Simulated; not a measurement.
# Au4Ce4As4, a composed functional: a self-consistent calculation at fixed positions

Program: an electronic-structure code (development build), plane waves with its own PAW datasets. The cell is a slab in vacuum. It was generated, and needn't be a real material.

## Input

Lengths are in Å, energies in eV and positions fractional. Keys for the starting density, mixing and convergence are left out.

```yaml
crystal:
  lattice:
    - [7.425609, 0.0, 0.0]
    - [-0.14796, 16.307286, 0.0]
    - [0.0, 0.0, 14.006491]
  atoms:
    - { symbol: Au, position: [0.421182, 0.003648, 0.081386] }
    - { symbol: Au, position: [0.914117, 0.616935, 0.130531] }
    - { symbol: Au, position: [0.079007, 0.781752, 0.006683] }
    - { symbol: Au, position: [0.562654, 0.382679, 0.044758] }
    - { symbol: Ce, position: [0.673478, 0.160894, 0.147145] }
    - { symbol: Ce, position: [0.169715, 0.449952, 0.060846] }
    - { symbol: Ce, position: [0.839945, 0.937056, 0.062132] }
    - { symbol: Ce, position: [0.324347, 0.685991, 0.142306] }
    - { symbol: As, position: [0.395805, 0.853018, 0.035234] }
    - { symbol: As, position: [0.865394, 0.299933, 0.027957] }
    - { symbol: As, position: [0.103618, 0.077071, 0.1052] }
    - { symbol: As, position: [0.612894, 0.532289, 0.106097] }
kpoints:
  mp_grid: { grid: [3, 2, 1], shift: [0.0, 0.0, 0.0] }
magnetization:
  spin_polarized: false
scf:
  occupations: { method: cold, width: 0.047 }
hamiltonian:
  pseudopotentials: { kind: paw }
  xc: { exchange: r2scan, correlation: pbe }
basis:
  ecutwfc: 500
```

## Result

- Free energy: -98448.2748 eV per cell, -8204.0229 eV per atom (its zero depends on the PAW datasets)
- Energy extrapolated to zero smearing: -98448.2735 eV per cell
- Valence electrons: 184
- k-points at the start of the run: 4
- Spin: not polarised

Electrons near each atom are the smooth valence density's integral over a sphere (radii in Å: Au 1.40, Ce 1.40, As 1.40). The spheres may overlap, only waves up to 11 Å⁻¹ are summed, and the values aren't ionic charges.

| Atom | Electrons |
|---|---|
| Au 1 | 17.78 |
| Au 2 | 17.73 |
| Au 3 | 17.77 |
| Au 4 | 17.76 |
| Ce 5 | 9.17 |
| Ce 6 | 9.16 |
| Ce 7 | 9.18 |
| Ce 8 | 9.19 |
| As 9 | 13.93 |
| As 10 | 13.85 |
| As 11 | 13.83 |
| As 12 | 13.87 |

Long-wave Fourier components of the smooth valence density, as its integral over the cell times exp(-iG·r), in electrons:

| h k l | d, Å | Re | Im |
|---|---|---|---|
| 0 1 0 | 16.307 | -1.07 | 13.3 |
| 0 0 1 | 14.007 | 153 | -78.7 |
| 0 1 1 | 10.625 | 5.69 | 13.3 |
| 0 1 -1 | 10.625 | -3.70 | 6.99 |
| 0 2 0 | 8.154 | 14.6 | 7.35 |
| 1 0 0 | 7.425 | -1.33 | 1.36 |
| 0 2 1 | 7.047 | -11.7 | 3.26 |
| 0 2 -1 | 7.047 | 31.4 | 37.3 |
| 0 0 2 | 7.003 | 81.4 | -113 |
| 1 -1 0 | 6.781 | -27.3 | -34.6 |
| 1 1 0 | 6.735 | 25.5 | -12.4 |
| 1 0 1 | 6.560 | 3.23 | 2.75 |
| 1 0 -1 | 6.560 | -5.34 | -4.61 |
| 0 1 2 | 6.435 | 9.42 | 5.98 |

This state isn't known to be the ground state.
